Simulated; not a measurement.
# Cs2Sm2Hg2Se6, PBE: a self-consistent calculation at fixed positions

Program: an electronic-structure code (development build), plane waves with its own PAW datasets. The cell matches entry 4313800 of the Crystallography Open Database, at 1.030 times its volume per atom.

## Input

Lengths are in Å, energies in eV and positions fractional. Keys for the starting density, mixing and convergence are left out.

```yaml
crystal:
  lattice:
    - [2.16868123, 8.01842414, 0.0]
    - [2.16868123, -8.01842414, 0.0]
    - [0.0, 0.0, -11.25447792]
  atoms:
    - { symbol: Cs, position: [0.74314, 0.25686, 0.75] }
    - { symbol: Cs, position: [0.25686, 0.74314, 0.25] }
    - { symbol: Sm, position: [0.0, 0.0, 0.0] }
    - { symbol: Sm, position: [0.0, 0.0, 0.5] }
    - { symbol: Hg, position: [0.45454, 0.54546, 0.75] }
    - { symbol: Hg, position: [0.54546, 0.45454, 0.25] }
    - { symbol: Se, position: [0.37724, 0.62276, 0.95436] }
    - { symbol: Se, position: [0.62276, 0.37724, 0.45436] }
    - { symbol: Se, position: [0.62276, 0.37724, 0.04564] }
    - { symbol: Se, position: [0.37724, 0.62276, 0.54564] }
    - { symbol: Se, position: [0.06078, 0.93922, 0.75] }
    - { symbol: Se, position: [0.93922, 0.06078, 0.25] }
  symmetry: { detect: false, time_reversal: true }
kpoints:
  mp_grid: { grid: [4, 4, 2], shift: [0.5, 0.5, 0.5] }
magnetization:
  spin_polarized: true
scf:
  occupations: { method: fermi_dirac, width: 0.0991 }
  lower_state_search: "off"
hamiltonian:
  pseudopotentials: { kind: paw }
  xc: pbe
basis:
  ecutwfc: 420
```

## Result

- Free energy: -88286.1100 eV per cell, -7357.1758 eV per atom (its zero depends on the PAW datasets)
- Energy extrapolated to zero smearing: -88285.9134 eV per cell
- Valence electrons: 186
- k-points at the start of the run: 16
- Spin: collinear
- Total spin moment of the cell: about 10.0 μB

Electrons near each atom are the smooth valence density's integral over a sphere (radii in Å: Cs 1.40, Sm 1.40, Hg 1.40, Se 1.40). The spheres may overlap, only waves up to 11 Å⁻¹ are summed, and the values aren't ionic charges. The spin moments are the program's own, from other spheres that don't overlap.

| Atom | Electrons | Spin moment, μB |
|---|---|---|
| Cs 1 | 6.70 | 0.00 |
| Cs 2 | 6.70 | 0.00 |
| Sm 3 | 13.63 | 5.35 |
| Sm 4 | 13.63 | 5.35 |
| Hg 5 | 18.62 | -0.01 |
| Hg 6 | 18.62 | -0.01 |
| Se 7 | 15.02 | -0.11 |
| Se 8 | 15.02 | -0.11 |
| Se 9 | 15.02 | -0.11 |
| Se 10 | 15.02 | -0.11 |
| Se 11 | 15.04 | -0.08 |
| Se 12 | 15.04 | -0.08 |

Long-wave Fourier components of the smooth valence density, as its integral over the cell times exp(-iG·r), in electrons:

| h k l | d, Å | Re | Im |
|---|---|---|---|
| 1 -1 0 | 8.018 | 68.4 | 0.00 |
| 1 -1 1 | 6.530 | -14.5 | 0.00 |
| 1 -1 -1 | 6.530 | 14.5 | 0.00 |
| 0 0 2 | 5.627 | -1.66 | 0.00 |
| 1 -1 2 | 4.606 | -10.9 | 0.00 |
| 1 -1 -2 | 4.606 | -10.9 | 0.00 |
| 0 1 0 | 4.187 | -20.8 | 0.00 |
| 1 0 0 | 4.187 | -20.8 | 0.00 |
| 2 -2 0 | 4.009 | -6.41 | 0.00 |
| 0 1 1 | 3.924 | -18.7 | 0.00 |
| 0 1 -1 | 3.924 | 18.7 | 0.00 |
| 1 0 1 | 3.924 | 18.7 | 0.00 |
| 1 0 -1 | 3.924 | -18.7 | 0.00 |
| 2 -2 1 | 3.777 | -3.95 | 0.00 |

This state isn't known to be the ground state. An open f shell has many self-consistent states, and a run often ends in a higher one.
